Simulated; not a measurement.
# Ir2Si2, a composed functional: a self-consistent calculation at fixed positions

Program: an electronic-structure code (development build), plane waves with its own PAW datasets. The cell is a known structure type with other elements put in, at an estimated volume. It was generated, and needn't be a real material.

## Input

Lengths are in Å, energies in eV and positions fractional. Keys for the starting density, mixing and convergence are left out.

```yaml
crystal:
  lattice:
    - [1.845228, 3.196025, 0.0]
    - [-1.845228, 3.196025, 0.0]
    - [0.0, 0.0, 4.459759]
  atoms:
    - { symbol: Ir, position: [0.0, 0.0, 0.0] }
    - { symbol: Ir, position: [0.0, 0.0, 0.5] }
    - { symbol: Si, position: [0.33333, 0.33334, 0.25] }
    - { symbol: Si, position: [0.66666, 0.66667, 0.75] }
kpoints:
  mp_grid: { grid: [6, 6, 4], shift: [0.0, 0.0, 0.5] }
magnetization:
  spin_polarized: false
scf:
  occupations: { method: fermi_dirac }
  lower_state_search: "off"
hamiltonian:
  pseudopotentials: { kind: paw }
  xc: { exchange: { rpbe: 0.36, b88: 0.64 }, correlation: pbe }
basis:
  ecutwfc: 420
```

## Result

- Free energy: -25206.1689 eV per cell, -6301.5422 eV per atom (its zero depends on the PAW datasets)
- Energy extrapolated to zero smearing: -25206.1264 eV per cell
- Valence electrons: 42
- k-points at the start of the run: 14
- Spin: not polarised

Electrons near each atom are the smooth valence density's integral over a sphere (radii in Å: Ir 1.40, Si 1.40). The spheres may overlap, only waves up to 11 Å⁻¹ are summed, and the values aren't ionic charges.

| Atom | Electrons |
|---|---|
| Ir 1 | 17.23 |
| Ir 2 | 17.23 |
| Si 3 | 4.28 |
| Si 4 | 4.28 |

Long-wave Fourier components of the smooth valence density, as the integral over the cell of the density times exp(-iG·r), in electrons:

| h k l | d, Å | Re | Im |
|---|---|---|---|
| 0 1 0 | 3.196 | 19.8 | 0.00 |
| 1 0 0 | 3.196 | 19.8 | 0.00 |
| 1 1 0 | 3.196 | 19.8 | 0.00 |
| 0 1 1 | 2.598 | -1.10 | 0.00 |
| 0 1 -1 | 2.598 | 1.10 | 0.00 |
| 1 0 1 | 2.598 | -1.10 | 0.00 |
| 1 0 -1 | 2.598 | 1.10 | 0.00 |
| 1 1 1 | 2.598 | 1.10 | 0.00 |
| 1 1 -1 | 2.598 | -1.10 | 0.00 |
| 0 0 2 | 2.230 | 13.2 | 0.00 |
| 1 2 0 | 1.845 | 9.39 | 0.00 |
| 1 -1 0 | 1.845 | 9.39 | 0.00 |
| 2 1 0 | 1.845 | 9.39 | 0.00 |
| 0 1 2 | 1.829 | 9.39 | 0.00 |

This state isn't known to be the ground state.
